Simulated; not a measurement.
# Pa, r2SCAN: a self-consistent calculation at fixed positions

Program: an electronic-structure code (development build), plane waves with its own PAW datasets. The cell matches entry 1537782 of the Crystallography Open Database, at 1.006 times its volume per atom.

## Input

Lengths are in Å, energies in eV and positions fractional. Keys for the starting density, mixing and convergence are left out.

```yaml
crystal:
  lattice:
    - [-1.973654, 1.973654, 1.625009]
    - [1.973654, -1.973654, 1.625009]
    - [1.973654, 1.973654, -1.625009]
  atoms:
    - { symbol: Pa, position: [0.0, 0.0, 0.0] }
kpoints:
  mp_grid: { grid: [7, 7, 6], shift: [0.5, 0.5, 0.5] }
magnetization:
  spin_polarized: false
scf:
  occupations: { method: fermi_dirac }
  lower_state_search: "off"
hamiltonian:
  pseudopotentials: { kind: paw }
  xc: r2scan
basis:
  ecutwfc: 500
```

## Result

- Free energy: -13657.5597 eV per cell, -13657.5597 eV per atom (its zero depends on the PAW datasets)
- Energy extrapolated to zero smearing: -13657.5198 eV per cell
- Valence electrons: 13
- k-points at the start of the run: 84
- Spin: not polarised

Electrons near each atom are the smooth valence density's integral over a sphere (radii in Å: Pa 1.40). The spheres may overlap, only waves up to 11 Å⁻¹ are summed, and the values aren't ionic charges.

| Atom | Electrons |
|---|---|
| Pa 1 | 9.97 |

Long-wave Fourier components of the smooth valence density, as its integral over the cell times exp(-iG·r), in electrons:

| h k l | d, Å | Re | Im |
|---|---|---|---|
| 1 -1 0 | 2.791 | 3.98 | 0.00 |
| 0 0 1 | 2.791 | 4.01 | 0.00 |
| 1 0 -1 | 2.509 | 3.11 | 0.00 |
| 0 1 0 | 2.509 | 3.10 | 0.00 |
| 0 1 -1 | 2.509 | 3.11 | 0.00 |
| 1 0 0 | 2.509 | 3.10 | 0.00 |
| 1 -1 -1 | 1.974 | 1.49 | 0.00 |
| 1 -1 1 | 1.974 | 1.49 | 0.00 |
| 1 1 -1 | 1.625 | 0.58 | 0.00 |
| 2 -1 -1 | 1.551 | 0.36 | 0.00 |
| 0 1 1 | 1.551 | 0.35 | 0.00 |
| 0 1 -2 | 1.551 | 0.35 | 0.00 |
| 1 0 1 | 1.551 | 0.35 | 0.00 |
| 1 0 -2 | 1.551 | 0.35 | 0.00 |

This state isn't known to be the ground state.
